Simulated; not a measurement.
# H2Br2Zr2, RPBE: a self-consistent calculation at fixed positions

Program: an electronic-structure code (development build), plane waves with its own PAW datasets. The cell is a known structure type with other elements put in, at an estimated volume. It was generated, and needn't be a real material.

## Input

Lengths are in Å, energies in eV and positions fractional. Keys for the starting density, mixing and convergence are left out.

```yaml
crystal:
  lattice:
    - [3.98324, 0.0, 0.0]
    - [1.99162, -6.100261, 0.0]
    - [0.0, 0.0, -4.806625]
  atoms:
    - { symbol: H, position: [0.2152, 0.5696, 0.75] }
    - { symbol: H, position: [0.7848, 0.4304, 0.25] }
    - { symbol: Br, position: [0.571, 0.858, 0.75] }
    - { symbol: Br, position: [0.429, 0.142, 0.25] }
    - { symbol: Zr, position: [0.86, 0.28, 0.75] }
    - { symbol: Zr, position: [0.14, 0.72, 0.25] }
kpoints:
  mp_grid: { grid: [5, 3, 4], shift: [0.5, 0.5, 0.0] }
magnetization:
  spin_polarized: false
scf:
  occupations: { method: fermi_dirac }
  lower_state_search: "off"
hamiltonian:
  pseudopotentials: { kind: paw }
  xc: rpbe
basis:
  ecutwfc: 420
```

## Result

- Free energy: -13990.3298 eV per cell, -2331.7216 eV per atom (its zero depends on the PAW datasets)
- Energy extrapolated to zero smearing: -13990.2045 eV per cell
- Valence electrons: 40
- k-points at the start of the run: 24
- Spin: not polarised

Electrons near each atom are the smooth valence density's integral over a sphere (radii in Å: H 0.66, Br 1.40, Zr 1.40). The spheres may overlap, only waves up to 11 Å⁻¹ are summed, and the values aren't ionic charges.

| Atom | Electrons |
|---|---|
| H 1 | 0.57 |
| H 2 | 0.57 |
| Br 3 | 6.08 |
| Br 4 | 6.08 |
| Zr 5 | 9.69 |
| Zr 6 | 9.69 |

Long-wave Fourier components of the smooth valence density, as its integral over the cell times exp(-iG·r), in electrons:

| h k l | d, Å | Re | Im |
|---|---|---|---|
| 0 1 0 | 6.100 | 1.67 | 0.00 |
| 1 0 0 | 3.787 | 2.49 | 0.00 |
| 1 1 0 | 3.787 | 2.49 | 0.00 |
| 0 1 1 | 3.776 | 7.50 | 0.00 |
| 0 1 -1 | 3.776 | -7.50 | 0.00 |
| 0 2 0 | 3.050 | -11.3 | 0.00 |
| 1 0 1 | 2.974 | -9.91 | 0.00 |
| 1 0 -1 | 2.974 | 9.91 | 0.00 |
| 1 1 1 | 2.974 | 9.91 | 0.00 |
| 1 1 -1 | 2.974 | -9.91 | 0.00 |
| 1 2 0 | 2.846 | -11.5 | 0.00 |
| 1 -1 0 | 2.846 | -11.5 | 0.00 |
| 0 2 1 | 2.575 | -6.65 | 0.00 |
| 0 2 -1 | 2.575 | 6.65 | 0.00 |

This state isn't known to be the ground state.
